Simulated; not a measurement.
# V4Zr2, PBE: a self-consistent calculation at fixed positions

Program: an electronic-structure code (development build), plane waves with its own PAW datasets. The cell matches entry 1540829 of the Crystallography Open Database, at 1.034 times its volume per atom.

## Input

Lengths are in Å, energies in eV and positions fractional. Keys for the starting density, mixing and convergence are left out.

```yaml
crystal:
  lattice:
    - [0.0, 3.751245, 3.751245]
    - [3.751245, 0.0, 3.751245]
    - [3.751245, 3.751245, 0.0]
  atoms:
    - { symbol: V, position: [0.625, 0.625, 0.625] }
    - { symbol: V, position: [0.125, 0.625, 0.625] }
    - { symbol: V, position: [0.625, 0.625, 0.125] }
    - { symbol: V, position: [0.625, 0.125, 0.625] }
    - { symbol: Zr, position: [0.0, 0.0, 0.0] }
    - { symbol: Zr, position: [0.25, 0.25, 0.25] }
kpoints:
  mp_grid: { grid: [4, 4, 4], shift: [0.0, 0.0, 0.0] }
magnetization:
  spin_polarized: false
scf:
  occupations: { method: fermi_dirac }
  lower_state_search: "off"
hamiltonian:
  pseudopotentials: { kind: paw }
  xc: pbe
basis:
  ecutwfc: 420
```

## Result

- Free energy: -20017.1263 eV per cell, -3336.1877 eV per atom (its zero depends on the PAW datasets)
- Energy extrapolated to zero smearing: -20016.9033 eV per cell
- Valence electrons: 76
- k-points at the start of the run: 8
- Spin: not polarised

Electrons near each atom are the smooth valence density's integral over a sphere (radii in Å: V 1.40, Zr 1.40). The spheres may overlap, only waves up to 11 Å⁻¹ are summed, and the values aren't ionic charges.

| Atom | Electrons |
|---|---|
| V 1 | 12.28 |
| V 2 | 12.28 |
| V 3 | 12.28 |
| V 4 | 12.28 |
| Zr 5 | 10.01 |
| Zr 6 | 10.01 |

Long-wave Fourier components of the smooth valence density, as its integral over the cell times exp(-iG·r), in electrons:

| h k l | d, Å | Re | Im |
|---|---|---|---|
| 0 0 1 | 4.332 | -6.29 | 6.29 |
| 0 1 0 | 4.332 | -6.29 | 6.29 |
| 1 0 0 | 4.332 | -6.29 | 6.29 |
| 1 1 1 | 4.332 | -6.29 | -6.29 |
| 0 1 -1 | 2.652 | 10.1 | 0.00 |
| 1 0 -1 | 2.652 | 10.1 | 0.00 |
| 1 1 2 | 2.652 | 10.1 | 0.00 |
| 1 2 1 | 2.652 | 10.1 | 0.00 |
| 1 -1 0 | 2.652 | 10.1 | 0.00 |
| 2 1 1 | 2.652 | 10.1 | 0.00 |
| 0 1 2 | 2.262 | 13.1 | 13.1 |
| 0 2 1 | 2.262 | 13.1 | 13.1 |
| 1 0 2 | 2.262 | 13.1 | 13.1 |
| 1 2 2 | 2.262 | 13.1 | -13.1 |

This state isn't known to be the ground state.
